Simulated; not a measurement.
# CaO3Ge, PBE: a self-consistent calculation at fixed positions

Program: an electronic-structure code (development build), plane waves with its own PAW datasets. The cell is a known structure type with other elements put in, at an estimated volume. It was generated, and needn't be a real material.

## Input

Lengths are in Å, energies in eV and positions fractional. Keys for the starting density, mixing and convergence are left out.

```yaml
crystal:
  lattice:
    - [3.576182, 0.0, 0.0]
    - [0.0, 3.576182, 0.0]
    - [0.0, 0.0, 3.576182]
  atoms:
    - { symbol: Ca, position: [0.5, 0.5, 0.5] }
    - { symbol: O, position: [0.5, 0.0, 0.0] }
    - { symbol: O, position: [0.0, 0.5, 0.0] }
    - { symbol: O, position: [0.0, 0.0, 0.5] }
    - { symbol: Ge, position: [0.0, 0.0, 0.0] }
kpoints:
  mp_grid: { grid: [5, 5, 5], shift: [0.0, 0.0, 0.0] }
magnetization:
  spin_polarized: false
scf:
  occupations: { method: gaussian, width: 0.0291 }
  lower_state_search: "off"
hamiltonian:
  pseudopotentials: { kind: paw }
  xc: pbe
basis:
  ecutwfc: 420
```

## Result

- Free energy: -7816.4839 eV per cell, -1563.2968 eV per atom (its zero depends on the PAW datasets)
- Energy extrapolated to zero smearing: -7816.4839 eV per cell
- Valence electrons: 42
- k-points at the start of the run: 10
- Spin: not polarised

Electrons near each atom are the smooth valence density's integral over a sphere (radii in Å: Ca 1.40, O 0.95, Ge 1.40). The spheres may overlap, only waves up to 11 Å⁻¹ are summed, and the values aren't ionic charges.

| Atom | Electrons |
|---|---|
| Ca 1 | 8.71 |
| O 2 | 5.93 |
| O 3 | 5.93 |
| O 4 | 5.93 |
| Ge 5 | 15.94 |

Long-wave Fourier components of the smooth valence density, as the integral over the cell of the density times exp(-iG·r), in electrons:

| h k l | d, Å | Re | Im |
|---|---|---|---|
| 0 0 1 | 3.576 | 8.87 | 0.00 |
| 0 1 0 | 3.576 | 8.87 | 0.00 |
| 1 0 0 | 3.576 | 8.87 | 0.00 |
| 0 1 1 | 2.529 | 9.38 | 0.00 |
| 0 1 -1 | 2.529 | 9.38 | 0.00 |
| 1 0 1 | 2.529 | 9.38 | 0.00 |
| 1 0 -1 | 2.529 | 9.38 | 0.00 |
| 1 1 0 | 2.529 | 9.38 | 0.00 |
| 1 -1 0 | 2.529 | 9.38 | 0.00 |
| 1 1 1 | 2.065 | -5.92 | 0.00 |
| 1 1 -1 | 2.065 | -5.92 | 0.00 |
| 1 -1 1 | 2.065 | -5.92 | 0.00 |
| 1 -1 -1 | 2.065 | -5.92 | 0.00 |
| 0 0 2 | 1.788 | 17.5 | 0.00 |

This state isn't known to be the ground state.
